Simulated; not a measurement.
# PF, PBE: a self-consistent calculation at fixed positions

Program: an electronic-structure code (development build), plane waves with its own PAW datasets. The system is an isolated atom, molecule or cluster in a periodic box.

## Input

Lengths are in Å, energies in eV and positions fractional. Keys for the starting density, mixing and convergence are left out.

```yaml
crystal:
  lattice:
    - [7.059488, 0.0, 0.0]
    - [0.0, 10.271481, 0.0]
    - [0.0, 0.0, 7.467938]
  atoms:
    - { symbol: P, position: [0.523612, 0.499574, 0.958007] }
    - { symbol: F, position: [0.665778, 0.300999, 0.976692] }
kpoints:
  mp_grid: { grid: [1, 1, 1], shift: [0.0, 0.0, 0.0] }
magnetization:
  spin_polarized: false
scf:
  occupations: { method: fermi_dirac }
  lower_state_search: "off"
hamiltonian:
  pseudopotentials: { kind: paw }
  xc: pbe
basis:
  ecutwfc: 420
```

## Result

- Free energy: -1558.7638 eV per cell, -779.3819 eV per atom (its zero depends on the PAW datasets)
- Energy extrapolated to zero smearing: -1558.6251 eV per cell
- Valence electrons: 12
- k-points at the start of the run: 1
- Spin: not polarised

Electrons near each atom are the smooth valence density's integral over a sphere (radii in Å: P 1.39, F 0.96). The spheres may overlap, only waves up to 11 Å⁻¹ are summed, and the values aren't ionic charges.

| Atom | Electrons |
|---|---|
| P 1 | 3.58 |
| F 2 | 6.47 |

Long-wave Fourier components of the smooth valence density, as its integral over the cell times exp(-iG·r), in electrons:

| h k l | d, Å | Re | Im |
|---|---|---|---|
| 0 1 0 | 10.271 | -6.53 | -6.78 |
| 0 0 1 | 7.468 | 10.6 | 2.03 |
| 1 0 0 | 7.059 | -7.27 | 6.54 |
| 0 1 1 | 6.040 | -4.61 | -7.59 |
| 0 1 -1 | 6.040 | -6.50 | -5.12 |
| 1 1 0 | 5.818 | 9.99 | 0.88 |
| 1 -1 0 | 5.818 | -0.94 | -5.59 |
| 0 2 0 | 5.136 | -1.99 | 3.94 |
| 1 0 1 | 5.130 | -7.28 | 4.75 |
| 1 0 -1 | 5.130 | -5.36 | 7.36 |
| 1 1 1 | 4.590 | 8.85 | 2.55 |
| 1 1 -1 | 4.590 | 9.02 | -0.76 |
| 1 -1 1 | 4.590 | -0.52 | -5.04 |
| 1 -1 -1 | 4.590 | -2.17 | -5.33 |

This state isn't known to be the ground state.
